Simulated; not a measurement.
# CrO2H, PBE +U: a self-consistent calculation at fixed positions

Program: an electronic-structure code (development build), plane waves with its own PAW datasets. The cell is strained, with displaced atoms. It was generated, and needn't be a real material.

## Input

Lengths are in Å, energies in eV and positions fractional. Keys for the starting density, mixing and convergence are left out.

```yaml
crystal:
  lattice:
    - [3.033291, -0.02934, 0.013519]
    - [-1.542055, 2.621542, 0.006576]
    - [0.03729, -1.714732, 4.569632]
  atoms:
    - { symbol: Cr, position: [0.003266, 0.016087, 0.011945] }
    - { symbol: O, position: [0.592928, 0.184373, 0.804739] }
    - { symbol: O, position: [0.402831, 0.816521, 0.235363] }
    - { symbol: H, position: [0.477613, 0.967596, 0.462992] }
kpoints:
  mp_grid: { grid: [7, 7, 4], shift: [0.5, 0.0, 0.5] }
magnetization:
  spin_polarized: true
scf:
  occupations: { method: fermi_dirac }
hamiltonian:
  pseudopotentials: { kind: paw }
  xc: pbe
  hubbard:
    projectors: all-electron-ortho-atomic
    sites: [{ species: Cr, l: d, u_eff: 3.44 }]
    double_counting: amf
basis:
  ecutwfc: 420
```

## Result

- Free energy: -4531.2082 eV per cell, -1132.8020 eV per atom (its zero depends on the PAW datasets)
- Energy extrapolated to zero smearing: -4531.2082 eV per cell
- Valence electrons: 27
- k-points at the start of the run: 98
- Spin: collinear
- Total spin moment of the cell: about 1.0 μB

Electrons near each atom are the smooth valence density's integral over a sphere (radii in Å: Cr 1.40, O 0.95, H 0.66). The spheres may overlap, only waves up to 11 Å⁻¹ are summed, and the values aren't ionic charges. The spin moments are the program's own, from other spheres that don't overlap.

| Atom | Electrons | Spin moment, μB |
|---|---|---|
| Cr 1 | 14.00 | 0.75 |
| O 2 | 5.74 | 0.04 |
| O 3 | 5.89 | 0.02 |
| H 4 | 0.89 | 0.00 |

Eigenvalues of the Hubbard occupation matrices (spin up; spin down):

- Cr 1 3d: 0.07 0.28 0.28 0.99 0.99; 0.10 0.10 0.28 0.29 0.99

Long-wave Fourier components of the smooth valence density, as the integral over the cell of the density times exp(-iG·r), in electrons:

| h k l | d, Å | Re | Im |
|---|---|---|---|
| 0 0 1 | 4.578 | 12.9 | -1.27 |
| 1 -1 0 | 2.595 | 1.07 | 0.58 |
| 1 0 0 | 2.560 | 1.27 | -0.31 |
| 0 1 -1 | 2.556 | 1.48 | -1.01 |
| 1 -1 1 | 2.470 | 11.1 | -0.18 |
| 0 1 0 | 2.445 | 11.5 | -0.74 |
| 1 0 -1 | 2.421 | 11.1 | 0.79 |
| 0 0 2 | 2.289 | 1.48 | 0.64 |
| 1 -1 -1 | 2.092 | 2.72 | 0.31 |
| 1 0 1 | 2.086 | 2.57 | 0.02 |
| 0 1 -2 | 2.066 | 2.55 | -0.97 |
| 1 -1 2 | 1.907 | 11.5 | -1.91 |
| 0 1 1 | 1.901 | 11.4 | -1.97 |
| 1 0 -2 | 1.876 | 11.1 | 2.36 |

This state isn't known to be the ground state.
